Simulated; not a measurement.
# Y2Pd4Si4, PBE: a self-consistent calculation at fixed positions

Program: an electronic-structure code (development build), plane waves with its own PAW datasets. The cell is strained, with displaced atoms. It was generated, and needn't be a real material.

## Input

Lengths are in Å, energies in eV and positions fractional. Keys for the starting density, mixing and convergence are left out.

```yaml
crystal:
  lattice:
    - [-2.31086, 6.093819, 4.940637]
    - [4.112304, -0.08455, -0.107197]
    - [2.141759, 2.05656, -5.043305]
  atoms:
    - { symbol: "Y", position: [0.011894, 0.959484, 0.008313] }
    - { symbol: "Y", position: [0.501878, 0.006238, 0.525714] }
    - { symbol: Pd, position: [0.369539, 0.217517, 0.863949] }
    - { symbol: Pd, position: [0.882947, 0.292889, 0.367362] }
    - { symbol: Pd, position: [0.134019, 0.744537, 0.65643] }
    - { symbol: Pd, position: [0.616409, 0.739814, 0.098333] }
    - { symbol: Si, position: [0.198302, 0.359801, 0.453251] }
    - { symbol: Si, position: [0.669727, 0.405785, 0.946074] }
    - { symbol: Si, position: [0.310989, 0.604301, 0.084989] }
    - { symbol: Si, position: [0.841163, 0.619014, 0.551237] }
kpoints:
  mp_grid: { grid: [3, 5, 4], shift: [0.0, 0.0, 0.0] }
magnetization:
  spin_polarized: false
scf:
  occupations: { method: fermi_dirac }
  lower_state_search: "off"
hamiltonian:
  pseudopotentials: { kind: paw }
  xc: pbe
basis:
  ecutwfc: 420
```

## Result

- Free energy: -38138.9413 eV per cell, -3813.8941 eV per atom (its zero depends on the PAW datasets)
- Energy extrapolated to zero smearing: -38138.8625 eV per cell
- Valence electrons: 110
- k-points at the start of the run: 31
- Spin: not polarised

Electrons near each atom are the smooth valence density's integral over a sphere (radii in Å: Y 1.40, Pd 1.40, Si 1.40). The spheres may overlap, only waves up to 11 Å⁻¹ are summed, and the values aren't ionic charges.

| Atom | Electrons |
|---|---|
| Y 1 | 8.88 |
| Y 2 | 8.88 |
| Pd 3 | 17.86 |
| Pd 4 | 17.75 |
| Pd 5 | 17.86 |
| Pd 6 | 17.78 |
| Si 7 | 3.96 |
| Si 8 | 4.12 |
| Si 9 | 3.87 |
| Si 10 | 3.95 |

Long-wave Fourier components of the smooth valence density, as its integral over the cell times exp(-iG·r), in electrons:

| h k l | d, Å | Re | Im |
|---|---|---|---|
| 1 0 0 | 7.463 | -0.33 | -3.43 |
| 0 0 1 | 5.200 | 3.61 | 4.62 |
| 1 0 -1 | 4.958 | -45.1 | 2.72 |
| 1 -1 -1 | 3.866 | 8.72 | -0.29 |
| 1 0 1 | 3.802 | 9.60 | -2.24 |
| 2 0 0 | 3.732 | 8.96 | -0.80 |
| 0 1 0 | 3.725 | 5.30 | 2.06 |
| 1 -1 0 | 3.642 | -4.02 | -5.49 |
| 0 1 1 | 3.584 | 0.48 | 11.1 |
| 2 0 -1 | 3.529 | -2.77 | -2.69 |
| 2 -1 -1 | 3.299 | 1.31 | 2.83 |
| 1 1 0 | 3.091 | -3.87 | -4.14 |
| 2 -1 0 | 2.954 | -31.9 | -1.51 |
| 1 1 1 | 2.832 | -29.7 | -1.79 |

This state isn't known to be the ground state.
